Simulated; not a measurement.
# GeBr3Mn, a composed functional: a self-consistent calculation at fixed positions

Program: an electronic-structure code (development build), plane waves with its own PAW datasets. The cell is a known structure type with other elements put in, at an estimated volume. It was generated, and needn't be a real material.

## Input

Lengths are in Å, energies in eV and positions fractional. Keys for the starting density, mixing and convergence are left out.

```yaml
crystal:
  lattice:
    - [5.633925, 0.0, 0.0]
    - [0.0, 5.633925, 0.0]
    - [0.0, 0.0, 5.633925]
  atoms:
    - { symbol: Ge, position: [0.5, 0.5, 0.5] }
    - { symbol: Br, position: [0.0, 0.5, 0.5] }
    - { symbol: Br, position: [0.5, 0.0, 0.5] }
    - { symbol: Br, position: [0.5, 0.5, 0.0] }
    - { symbol: Mn, position: [0.0, 0.0, 0.0] }
kpoints:
  mp_grid: { grid: [3, 3, 3], shift: [0.5, 0.5, 0.5] }
magnetization:
  spin_polarized: false
scf:
  occupations: { method: gaussian, width: 0.2239 }
  lower_state_search: "off"
hamiltonian:
  pseudopotentials: { kind: paw }
  xc:
    exchange: { pbe: { weight: 1.0, kappa: 1.134, mu: 0.2616 } }
    correlation: pbe
basis:
  ecutwfc: 420
```

## Result

- Free energy: -16662.5183 eV per cell, -3332.5037 eV per atom (its zero depends on the PAW datasets)
- Energy extrapolated to zero smearing: -16662.2135 eV per cell
- Valence electrons: 50
- k-points at the start of the run: 4
- Spin: not polarised

Electrons near each atom are the smooth valence density's integral over a sphere (radii in Å: Ge 1.40, Br 1.40, Mn 1.40). The spheres may overlap, only waves up to 11 Å⁻¹ are summed, and the values aren't ionic charges.

| Atom | Electrons |
|---|---|
| Ge 1 | 12.32 |
| Br 2 | 6.04 |
| Br 3 | 6.04 |
| Br 4 | 6.04 |
| Mn 5 | 13.59 |

Long-wave Fourier components of the smooth valence density, as its integral over the cell times exp(-iG·r), in electrons:

| h k l | d, Å | Re | Im |
|---|---|---|---|
| 0 0 1 | 5.634 | -4.54 | 0.00 |
| 0 1 0 | 5.634 | -4.54 | 0.00 |
| 1 0 0 | 5.634 | -4.54 | 0.00 |
| 0 1 1 | 3.984 | 18.3 | 0.00 |
| 0 1 -1 | 3.984 | 18.3 | 0.00 |
| 1 0 1 | 3.984 | 18.3 | 0.00 |
| 1 0 -1 | 3.984 | 18.3 | 0.00 |
| 1 1 0 | 3.984 | 18.3 | 0.00 |
| 1 -1 0 | 3.984 | 18.3 | 0.00 |
| 1 1 1 | 3.253 | 10.8 | 0.00 |
| 1 1 -1 | 3.253 | 10.8 | 0.00 |
| 1 -1 1 | 3.253 | 10.8 | 0.00 |
| 1 -1 -1 | 3.253 | 10.8 | 0.00 |
| 0 0 2 | 2.817 | 26.9 | 0.00 |

This state isn't known to be the ground state.
